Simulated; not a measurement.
# Pb2Sr2, PBE: a self-consistent calculation at fixed positions

Program: an electronic-structure code (development build), plane waves with its own PAW datasets. The cell is strained, with displaced atoms. It was generated, and needn't be a real material.

## Input

Lengths are in Å, energies in eV and positions fractional. Keys for the starting density, mixing and convergence are left out.

```yaml
crystal:
  lattice:
    - [5.119848, 0.05113, 0.058917]
    - [2.497616, -5.962265, 0.145325]
    - [-0.054572, 0.08807, -4.738421]
  atoms:
    - { symbol: Pb, position: [0.448989, 0.183869, 0.738574] }
    - { symbol: Pb, position: [0.625126, 0.847347, 0.259882] }
    - { symbol: Sr, position: [0.186461, 0.697381, 0.728387] }
    - { symbol: Sr, position: [0.879465, 0.308699, 0.264351] }
kpoints:
  mp_grid: { grid: [4, 3, 4], shift: [0.0, 0.0, 0.0] }
magnetization:
  spin_polarized: false
scf:
  occupations: { method: fermi_dirac }
  lower_state_search: "off"
hamiltonian:
  pseudopotentials: { kind: paw }
  xc: pbe
basis:
  ecutwfc: 420
```

## Result

- Free energy: -30903.0834 eV per cell, -7725.7708 eV per atom (its zero depends on the PAW datasets)
- Energy extrapolated to zero smearing: -30903.0535 eV per cell
- Valence electrons: 48
- k-points at the start of the run: 26
- Spin: not polarised

Electrons near each atom are the smooth valence density's integral over a sphere (radii in Å: Pb 1.40, Sr 1.40). The spheres may overlap, only waves up to 11 Å⁻¹ are summed, and the values aren't ionic charges.

| Atom | Electrons |
|---|---|
| Pb 1 | 12.14 |
| Pb 2 | 12.12 |
| Sr 3 | 8.02 |
| Sr 4 | 8.02 |

Long-wave Fourier components of the smooth valence density, as its integral over the cell times exp(-iG·r), in electrons:

| h k l | d, Å | Re | Im |
|---|---|---|---|
| 0 1 0 | 5.984 | 6.17 | -1.04 |
| 1 0 0 | 4.742 | -9.96 | 2.57 |
| 0 0 1 | 4.735 | -2.96 | -0.04 |
| 1 1 0 | 4.670 | -9.81 | 4.24 |
| 0 1 -1 | 3.784 | -5.46 | 1.26 |
| 0 1 1 | 3.646 | 5.06 | -1.46 |
| 1 1 -1 | 3.387 | 16.2 | -4.93 |
| 1 0 -1 | 3.362 | -16.6 | 3.94 |
| 1 0 1 | 3.339 | 17.1 | -3.61 |
| 1 1 1 | 3.266 | -15.2 | 4.00 |
| 1 -1 0 | 3.179 | -8.67 | 1.69 |
| 1 2 0 | 3.115 | -9.11 | 2.31 |
| 0 2 0 | 2.992 | -14.8 | 1.81 |
| 1 -1 1 | 2.659 | 15.5 | -2.12 |

This state isn't known to be the ground state.
